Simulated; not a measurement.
# Pd4Sb4Se3, a composed functional: a self-consistent calculation at fixed positions

Program: an electronic-structure code (development build), plane waves with its own PAW datasets. The cell is a crystal's, with a point defect. It was generated, and needn't be a real material.

## Input

Lengths are in Å, energies in eV and positions fractional. Keys for the starting density, mixing and convergence are left out.

```yaml
crystal:
  lattice:
    - [6.633175, -0.192877, -0.067991]
    - [-0.192877, 6.352794, -0.038018]
    - [-0.067991, -0.038018, 6.355068]
  atoms:
    - { symbol: Pd, position: [0.292153, 0.744677, 0.26423] }
    - { symbol: Pd, position: [0.267202, 0.184834, 0.787915] }
    - { symbol: Pd, position: [0.780115, 0.74561, 0.772895] }
    - { symbol: Pd, position: [0.764662, 0.213238, 0.223989] }
    - { symbol: Sb, position: [0.138638, 0.146024, 0.146064] }
    - { symbol: Sb, position: [0.388809, 0.857161, 0.639669] }
    - { symbol: Sb, position: [0.653871, 0.37951, 0.894133] }
    - { symbol: Sb, position: [0.917691, 0.595462, 0.355584] }
    - { symbol: Se, position: [0.872023, 0.086595, 0.613615] }
    - { symbol: Se, position: [0.103063, 0.616947, 0.873355] }
    - { symbol: Se, position: [0.358131, 0.372731, 0.356931] }
kpoints:
  mp_grid: { grid: [3, 3, 3], shift: [0.5, 0.5, 0.0] }
magnetization:
  spin_polarized: false
scf:
  occupations: { method: fermi_dirac }
  lower_state_search: "off"
hamiltonian:
  pseudopotentials: { kind: paw }
  xc: { exchange: { slater: 0.67, b88: 0.33 }, correlation: pbe }
total_charge: -2
basis:
  ecutwfc: 420
```

## Result

- Free energy: -68991.1965 eV per cell, -6271.9270 eV per atom (its zero depends on the PAW datasets)
- Energy extrapolated to zero smearing: -68991.1001 eV per cell
- Valence electrons: 182
- k-points at the start of the run: 14
- Spin: not polarised

Electrons near each atom are the smooth valence density's integral over a sphere (radii in Å: Pd 1.40, Sb 1.40, Se 1.40). The spheres may overlap, only waves up to 11 Å⁻¹ are summed, and the values aren't ionic charges.

| Atom | Electrons |
|---|---|
| Pd 1 | 17.39 |
| Pd 2 | 17.47 |
| Pd 3 | 17.48 |
| Pd 4 | 17.42 |
| Sb 5 | 13.36 |
| Sb 6 | 13.20 |
| Sb 7 | 13.17 |
| Sb 8 | 13.02 |
| Se 9 | 14.99 |
| Se 10 | 15.01 |
| Se 11 | 15.15 |

Long-wave Fourier components of the smooth valence density, as its integral over the cell times exp(-iG·r), in electrons:

| h k l | d, Å | Re | Im |
|---|---|---|---|
| 1 0 0 | 6.623 | 13.5 | -10.5 |
| 0 0 1 | 6.354 | -0.66 | 5.61 |
| 0 1 0 | 6.344 | -3.38 | -8.16 |
| 1 -1 0 | 4.724 | -4.61 | -7.60 |
| 1 0 -1 | 4.635 | 16.1 | 0.11 |
| 1 0 1 | 4.537 | -5.98 | -1.58 |
| 0 1 -1 | 4.519 | 5.53 | -21.3 |
| 0 1 1 | 4.461 | -23.0 | 3.45 |
| 1 1 0 | 4.451 | 6.59 | 2.06 |
| 1 -1 -1 | 3.801 | -9.26 | -35.6 |
| 1 -1 1 | 3.781 | 9.02 | 4.38 |
| 1 1 -1 | 3.686 | -2.14 | 24.7 |
| 1 1 1 | 3.606 | 0.40 | -31.0 |
| 2 0 0 | 3.312 | -45.1 | 26.8 |

This state isn't known to be the ground state.
